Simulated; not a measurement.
# Si2Mn2, PBE0: a self-consistent calculation at fixed positions

Program: an electronic-structure code (development build), plane waves with its own PAW datasets. The cell is a crystal's, with a point defect. It was generated, and needn't be a real material.

## Input

Lengths are in Å, energies in eV and positions fractional. Keys for the starting density, mixing and convergence are left out.

```yaml
crystal:
  lattice:
    - [-0.006123, 3.879924, 0.053689]
    - [3.865617, -0.006123, 0.021282]
    - [1.90139, 1.865363, -5.16684]
  atoms:
    - { symbol: Si, position: [0.384867, 0.432407, 0.223409] }
    - { symbol: Si, position: [0.567155, 0.591229, 0.744907] }
    - { symbol: Mn, position: [0.815123, 0.180913, 0.496688] }
    - { symbol: Mn, position: [0.193929, 0.73451, 0.48015] }
kpoints:
  mp_grid: { grid: [3, 3, 2], shift: [0, 0, 0] }
magnetization:
  spin_polarized: false
scf:
  occupations: { method: fermi_dirac }
hamiltonian:
  pseudopotentials: { kind: paw }
  xc: pbe0
basis:
  ecutwfc: 420
```

## Result

The hybrid ran on the mesh above. Its free energy and density were then corrected to a 5×5×4 mesh, by adding the change that a PBE run showed between the two meshes.

- Free energy: -9062.7792 eV per cell, -2265.6948 eV per atom (its zero depends on the PAW datasets)
- Valence electrons: 38
- k-points at the start of the run: 10
- Spin: not polarised

Electrons near each atom are the smooth valence density's integral over a sphere (radii in Å: Si 1.40, Mn 1.40). The spheres may overlap, only waves up to 11 Å⁻¹ are summed, and the values aren't ionic charges.

| Atom | Electrons |
|---|---|
| Si 1 | 3.56 |
| Si 2 | 3.50 |
| Mn 3 | 14.82 |
| Mn 4 | 14.95 |

Long-wave Fourier components of the smooth valence density, as its integral over the cell times exp(-iG·r), in electrons:

| h k l | d, Å | Re | Im |
|---|---|---|---|
| 0 0 1 | 5.203 | -25.8 | -1.86 |
| 1 0 0 | 3.668 | 5.98 | -0.72 |
| 0 1 0 | 3.637 | 0.92 | 1.30 |
| 0 1 1 | 3.611 | -4.17 | -0.94 |
| 1 0 1 | 3.602 | -11.5 | -0.87 |
| 1 -1 0 | 2.743 | -14.4 | 5.24 |
| 1 1 1 | 2.733 | -16.5 | -5.54 |
| 1 0 -1 | 2.622 | -5.35 | 0.70 |
| 0 0 2 | 2.601 | 17.3 | 2.46 |
| 0 1 -1 | 2.596 | -3.37 | -0.98 |
| 0 1 2 | 2.567 | 2.17 | 0.46 |
| 1 0 2 | 2.551 | 9.49 | 1.41 |
| 1 1 0 | 2.447 | 17.4 | 4.15 |
| 1 -1 -1 | 2.438 | 14.6 | -5.69 |

This state isn't known to be the ground state.
